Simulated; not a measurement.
# Si2Ti6C4, a composed functional: a self-consistent calculation at fixed positions

Program: an electronic-structure code (development build), plane waves with its own PAW datasets. The cell matches entry 1520829 of the Crystallography Open Database, at 1.024 times its volume per atom.

## Input

Lengths are in Å, energies in eV and positions fractional. Keys for the starting density, mixing and convergence are left out.

```yaml
crystal:
  lattice:
    - [1.549022, 2.682984, 0.0]
    - [-1.549022, 2.682984, 0.0]
    - [0.0, 0.0, 17.819868]
  atoms:
    - { symbol: Si, position: [0.0, 0.0, 0.25] }
    - { symbol: Si, position: [0.0, 0.0, 0.75] }
    - { symbol: Ti, position: [0.3333, 0.3334, 0.3654] }
    - { symbol: Ti, position: [0.6666, 0.6667, 0.8654] }
    - { symbol: Ti, position: [0.3333, 0.3334, 0.1346] }
    - { symbol: Ti, position: [0.6667, 0.6667, 0.6346] }
    - { symbol: Ti, position: [0.0, 0.0, 0.0] }
    - { symbol: Ti, position: [0.0, 0.0, 0.5] }
    - { symbol: C, position: [0.6667, 0.6666, 0.0723] }
    - { symbol: C, position: [0.3334, 0.3333, 0.5723] }
    - { symbol: C, position: [0.6667, 0.6666, 0.4277] }
    - { symbol: C, position: [0.3333, 0.3333, 0.9277] }
kpoints:
  mp_grid: { grid: [7, 7, 1], shift: [0.0, 0.0, 0.0] }
magnetization:
  spin_polarized: false
scf:
  occupations: { method: fermi_dirac }
  lower_state_search: "off"
hamiltonian:
  pseudopotentials: { kind: paw }
  xc: { exchange: r2scan, correlation: pbe }
basis:
  ecutwfc: 500
```

## Result

- Free energy: -17322.1288 eV per cell, -1443.5107 eV per atom (its zero depends on the PAW datasets)
- Energy extrapolated to zero smearing: -17322.0635 eV per cell
- Valence electrons: 96
- k-points at the start of the run: 16
- Spin: not polarised

Electrons near each atom are the smooth valence density's integral over a sphere (radii in Å: Si 1.40, Ti 1.40, C 1.06). The spheres may overlap, only waves up to 11 Å⁻¹ are summed, and the values aren't ionic charges.

| Atom | Electrons |
|---|---|
| Si 1 | 3.32 |
| Si 2 | 3.32 |
| Ti 3 | 11.29 |
| Ti 4 | 11.29 |
| Ti 5 | 11.29 |
| Ti 6 | 11.29 |
| Ti 7 | 11.36 |
| Ti 8 | 11.36 |
| C 9 | 4.01 |
| C 10 | 4.01 |
| C 11 | 4.01 |
| C 12 | 4.01 |

Long-wave Fourier components of the smooth valence density, as its integral over the cell times exp(-iG·r), in electrons:

| h k l | d, Å | Re | Im |
|---|---|---|---|
| 0 0 2 | 8.910 | 19.4 | 0.00 |
| 0 0 4 | 4.455 | -16.2 | 0.00 |
| 0 0 6 | 2.970 | 13.7 | 0.00 |
| 0 1 0 | 2.683 | -2.79 | 0.00 |
| 1 0 0 | 2.683 | -2.78 | 0.00 |
| 1 1 0 | 2.683 | -2.78 | 0.00 |
| 0 1 1 | 2.653 | -13.7 | 0.01 |
| 0 1 -1 | 2.653 | 13.7 | -0.01 |
| 1 0 1 | 2.653 | -13.7 | -0.01 |
| 1 0 -1 | 2.653 | 13.7 | 0.00 |
| 1 1 1 | 2.653 | 13.7 | -0.01 |
| 1 1 -1 | 2.653 | -13.7 | 0.00 |
| 0 1 2 | 2.569 | 10.4 | 0.00 |
| 0 1 -2 | 2.569 | 10.4 | 0.00 |

This state isn't known to be the ground state.
